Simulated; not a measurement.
# CMn6In4, a composed functional: a self-consistent calculation at fixed positions

Program: an electronic-structure code (development build), plane waves with its own PAW datasets. The system is an isolated atom, molecule or cluster in a periodic box.

## Input

Lengths are in Å, energies in eV and positions fractional. Keys for the starting density, mixing and convergence are left out.

```yaml
crystal:
  lattice:
    - [11.380066, 0.0, 0.0]
    - [0.0, 11.380066, 0.0]
    - [0.0, 0.0, 11.380066]
  atoms:
    - { symbol: C, position: [0.5, 0.5, 0.5] }
    - { symbol: Mn, position: [0.327189365, 0.327189365, 0.5] }
    - { symbol: In, position: [0.327189365, 0.327189365, 0.327189365] }
    - { symbol: Mn, position: [0.327189365, 0.5, 0.327189365] }
    - { symbol: Mn, position: [0.5, 0.327189365, 0.327189365] }
    - { symbol: In, position: [0.672810635, 0.327189365, 0.327189365] }
    - { symbol: In, position: [0.327189365, 0.672810635, 0.327189365] }
    - { symbol: Mn, position: [0.5, 0.672810635, 0.327189365] }
    - { symbol: Mn, position: [0.672810635, 0.327189365, 0.5] }
    - { symbol: Mn, position: [0.672810635, 0.5, 0.327189365] }
    - { symbol: In, position: [0.672810635, 0.672810635, 0.327189365] }
kpoints:
  mp_grid: { grid: [1, 1, 1], shift: [0.0, 0.0, 0.0] }
magnetization:
  spin_polarized: false
scf:
  occupations: { method: fermi_dirac }
  lower_state_search: "off"
hamiltonian:
  pseudopotentials: { kind: paw }
  xc: { exchange: r2scan, correlation: pbe }
basis:
  ecutwfc: 500
```

## Result

- Free energy: -46054.3846 eV per cell, -4186.7622 eV per atom (its zero depends on the PAW datasets)
- Energy extrapolated to zero smearing: -46054.1442 eV per cell
- Valence electrons: 146
- k-points at the start of the run: 1
- Spin: not polarised

Electrons near each atom are the smooth valence density's integral over a sphere (radii in Å: C 1.06, Mn 1.40, In 1.40). The spheres may overlap, only waves up to 11 Å⁻¹ are summed, and the values aren't ionic charges.

| Atom | Electrons |
|---|---|
| C 1 | 3.03 |
| Mn 2 | 14.66 |
| In 3 | 13.17 |
| Mn 4 | 15.56 |
| Mn 5 | 15.61 |
| In 6 | 13.17 |
| In 7 | 12.55 |
| Mn 8 | 15.53 |
| Mn 9 | 14.66 |
| Mn 10 | 15.56 |
| In 11 | 12.55 |

Long-wave Fourier components of the smooth valence density, as its integral over the cell times exp(-iG·r), in electrons:

| h k l | d, Å | Re | Im |
|---|---|---|---|
| 0 0 1 | 11.380 | -83.2 | -95.7 |
| 0 1 0 | 11.380 | -83.5 | -25.5 |
| 1 0 0 | 11.380 | -83.4 | 0.00 |
| 0 1 1 | 8.047 | 46.3 | 81.2 |
| 0 1 -1 | 8.047 | 46.9 | -31.6 |
| 1 0 1 | 8.047 | 46.6 | 56.4 |
| 1 0 -1 | 8.047 | 46.6 | -56.4 |
| 1 1 0 | 8.047 | 46.6 | 11.6 |
| 1 -1 0 | 8.047 | 46.6 | -11.6 |
| 1 1 1 | 6.570 | -26.0 | -42.8 |
| 1 1 -1 | 6.570 | -26.2 | 20.1 |
| 1 -1 1 | 6.570 | -26.2 | -20.1 |
| 1 -1 -1 | 6.570 | -26.0 | 42.8 |
| 0 0 2 | 5.690 | -24.6 | 80.6 |

This state isn't known to be the ground state.
